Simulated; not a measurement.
# ZrCs2Cl6, PBE: a self-consistent calculation at fixed positions

Program: an electronic-structure code (development build), plane waves with its own PAW datasets. The cell is a known structure type with other elements put in, then strained and with its atoms displaced. It was generated, and needn't be a real material.

## Input

Lengths are in Å, energies in eV and positions fractional. Keys for the starting density, mixing and convergence are left out.

```yaml
crystal:
  lattice:
    - [-0.316437, 5.487887, 4.987698]
    - [5.026802, -0.068412, 4.739673]
    - [5.052852, 5.265913, -0.094462]
  atoms:
    - { symbol: Zr, position: [0.993489, 0.002219, 0.011181] }
    - { symbol: Cs, position: [0.251607, 0.244105, 0.257476] }
    - { symbol: Cs, position: [0.751558, 0.753112, 0.75199] }
    - { symbol: Cl, position: [0.746517, 0.241152, 0.246129] }
    - { symbol: Cl, position: [0.257423, 0.766121, 0.23062] }
    - { symbol: Cl, position: [0.235712, 0.742882, 0.765616] }
    - { symbol: Cl, position: [0.779066, 0.223861, 0.757852] }
    - { symbol: Cl, position: [0.236464, 0.253859, 0.765133] }
    - { symbol: Cl, position: [0.737115, 0.768861, 0.228197] }
kpoints:
  mp_grid: { grid: [3, 3, 3], shift: [0.0, 0.0, 0.0] }
magnetization:
  spin_polarized: false
scf:
  occupations: { method: fermi_dirac }
  lower_state_search: "off"
hamiltonian:
  pseudopotentials: { kind: paw }
  xc: pbe
basis:
  ecutwfc: 420
```

## Result

- Free energy: -22020.0244 eV per cell, -2446.6694 eV per atom (its zero depends on the PAW datasets)
- Energy extrapolated to zero smearing: -22020.0244 eV per cell
- Valence electrons: 72
- k-points at the start of the run: 14
- Spin: not polarised

Electrons near each atom are the smooth valence density's integral over a sphere (radii in Å: Zr 1.40, Cs 1.40, Cl 1.28). The spheres may overlap, only waves up to 11 Å⁻¹ are summed, and the values aren't ionic charges.

| Atom | Electrons |
|---|---|
| Zr 1 | 9.90 |
| Cs 2 | 6.69 |
| Cs 3 | 6.69 |
| Cl 4 | 6.24 |
| Cl 5 | 6.21 |
| Cl 6 | 6.21 |
| Cl 7 | 6.24 |
| Cl 8 | 6.25 |
| Cl 9 | 6.25 |

Long-wave Fourier components of the smooth valence density, as the integral over the cell of the density times exp(-iG·r), in electrons:

| h k l | d, Å | Re | Im |
|---|---|---|---|
| 1 0 0 | 6.262 | 10.9 | 0.27 |
| 0 0 1 | 5.931 | 12.3 | -0.56 |
| 0 1 0 | 5.857 | 12.0 | -0.07 |
| 1 1 1 | 5.771 | 9.05 | -0.36 |
| 1 0 1 | 5.403 | 8.31 | 2.53 |
| 0 1 1 | 5.183 | 8.14 | -0.45 |
| 1 1 0 | 4.901 | 8.09 | 0.36 |
| 1 -1 0 | 3.844 | 6.99 | 2.96 |
| 1 0 -1 | 3.686 | 6.55 | -1.78 |
| 2 1 1 | 3.680 | 6.61 | 1.17 |
| 1 1 2 | 3.645 | 6.28 | -1.02 |
| 0 1 -1 | 3.582 | 6.61 | 2.28 |
| 1 2 1 | 3.449 | 5.95 | -1.37 |
| 2 0 1 | 3.313 | 3.97 | 0.34 |

This state isn't known to be the ground state.
